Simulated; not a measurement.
# AsTi, a composed functional: a self-consistent calculation at fixed positions

Program: an electronic-structure code (development build), plane waves with its own PAW datasets. The cell is a known structure type with other elements put in, at an estimated volume. It was generated, and needn't be a real material.

## Input

Lengths are in Å, energies in eV and positions fractional. Keys for the starting density, mixing and convergence are left out.

```yaml
crystal:
  lattice:
    - [2.923124, 0.0, 0.0]
    - [0.0, 2.923124, 0.0]
    - [0.0, 0.0, 3.925671]
  atoms:
    - { symbol: As, position: [0.0, 0.0, 0.0] }
    - { symbol: Ti, position: [0.5, 0.5, 0.5] }
kpoints:
  mp_grid: { grid: [6, 6, 5], shift: [0.5, 0.5, 0.5] }
magnetization:
  spin_polarized: false
scf:
  occupations: { method: fermi_dirac, width: 0.052 }
  lower_state_search: "off"
hamiltonian:
  pseudopotentials: { kind: paw }
  xc: { exchange: r2scan, correlation: pbe }
basis:
  ecutwfc: 500
```

## Result

- Free energy: -7368.8737 eV per cell, -3684.4368 eV per atom (its zero depends on the PAW datasets)
- Energy extrapolated to zero smearing: -7368.8620 eV per cell
- Valence electrons: 27
- k-points at the start of the run: 18
- Spin: not polarised

Electrons near each atom are the smooth valence density's integral over a sphere (radii in Å: As 1.40, Ti 1.40). The spheres may overlap, only waves up to 11 Å⁻¹ are summed, and the values aren't ionic charges.

| Atom | Electrons |
|---|---|
| As 1 | 14.20 |
| Ti 2 | 10.84 |

Long-wave Fourier components of the smooth valence density, as its integral over the cell times exp(-iG·r), in electrons:

| h k l | d, Å | Re | Im |
|---|---|---|---|
| 0 0 1 | 3.926 | 2.89 | 0.00 |
| 0 1 0 | 2.923 | 2.79 | 0.00 |
| 1 0 0 | 2.923 | 2.79 | 0.00 |
| 0 1 1 | 2.345 | 14.1 | 0.00 |
| 0 1 -1 | 2.345 | 14.1 | 0.00 |
| 1 0 1 | 2.345 | 14.1 | 0.00 |
| 1 0 -1 | 2.345 | 14.1 | 0.00 |
| 1 1 0 | 2.067 | 12.3 | 0.00 |
| 1 -1 0 | 2.067 | 12.3 | 0.00 |
| 0 0 2 | 1.963 | 11.7 | 0.00 |
| 1 1 1 | 1.829 | 2.25 | 0.00 |
| 1 1 -1 | 1.829 | 2.25 | 0.00 |
| 1 -1 1 | 1.829 | 2.25 | 0.00 |
| 1 -1 -1 | 1.829 | 2.25 | 0.00 |

This state isn't known to be the ground state.
